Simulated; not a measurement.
# IrCl6CdK, PBE: a self-consistent calculation at fixed positions

Program: an electronic-structure code (development build), plane waves with its own PAW datasets. The cell is a crystal's, with a point defect. It was generated, and needn't be a real material.

## Input

Lengths are in Å, energies in eV and positions fractional. Keys for the starting density, mixing and convergence are left out.

```yaml
crystal:
  lattice:
    - [0.024793, 4.936946, 4.80835]
    - [4.924381, -0.01736, 4.850502]
    - [4.92378, 4.978498, -0.016759]
  atoms:
    - { symbol: Ir, position: [0.988645, 0.96556, 0.014807] }
    - { symbol: Cl, position: [0.73629, 0.237133, 0.258242] }
    - { symbol: Cl, position: [0.231622, 0.758508, 0.247102] }
    - { symbol: Cl, position: [0.22422, 0.722626, 0.812792] }
    - { symbol: Cl, position: [0.757788, 0.247778, 0.756615] }
    - { symbol: Cl, position: [0.221379, 0.268627, 0.742349] }
    - { symbol: Cl, position: [0.737637, 0.766204, 0.257783] }
    - { symbol: Cd, position: [0.234071, 0.237715, 0.263159] }
    - { symbol: K, position: [0.783468, 0.733501, 0.757595] }
kpoints:
  mp_grid: { grid: [3, 3, 3], shift: [0.0, 0.5, 0.0] }
magnetization:
  spin_polarized: false
scf:
  occupations: { method: fermi_dirac }
  lower_state_search: "off"
hamiltonian:
  pseudopotentials: { kind: paw }
  xc: pbe
basis:
  ecutwfc: 420
```

## Result

- Free energy: -28211.3002 eV per cell, -3134.5889 eV per atom (its zero depends on the PAW datasets)
- Energy extrapolated to zero smearing: -28211.2403 eV per cell
- Valence electrons: 88
- k-points at the start of the run: 14
- Spin: not polarised

Electrons near each atom are the smooth valence density's integral over a sphere (radii in Å: Ir 1.40, Cl 1.28, Cd 1.40, K 1.40). The spheres may overlap, only waves up to 11 Å⁻¹ are summed, and the values aren't ionic charges.

| Atom | Electrons |
|---|---|
| Ir 1 | 16.06 |
| Cl 2 | 6.15 |
| Cl 3 | 6.20 |
| Cl 4 | 6.32 |
| Cl 5 | 6.16 |
| Cl 6 | 6.14 |
| Cl 7 | 6.31 |
| Cd 8 | 18.30 |
| K 9 | 7.80 |

Long-wave Fourier components of the smooth valence density, as its integral over the cell times exp(-iG·r), in electrons:

| h k l | d, Å | Re | Im |
|---|---|---|---|
| 0 1 0 | 5.687 | 14.3 | -7.26 |
| 0 0 1 | 5.685 | 14.9 | -11.8 |
| 1 1 1 | 5.659 | 14.2 | 12.8 |
| 1 0 0 | 5.621 | 19.5 | -8.98 |
| 1 0 1 | 4.966 | 0.81 | 1.28 |
| 0 1 1 | 4.912 | 0.73 | 0.91 |
| 1 1 0 | 4.838 | 0.04 | 4.24 |
| 1 1 2 | 3.501 | 23.2 | 2.02 |
| 0 1 -1 | 3.486 | 21.5 | 10.4 |
| 1 -1 0 | 3.483 | 22.3 | -1.53 |
| 1 2 1 | 3.456 | 21.8 | 6.01 |
| 2 1 1 | 3.445 | 22.0 | 3.46 |
| 1 0 -1 | 3.438 | 23.0 | 0.06 |
| 1 0 2 | 2.997 | 9.09 | 6.66 |

This state isn't known to be the ground state.
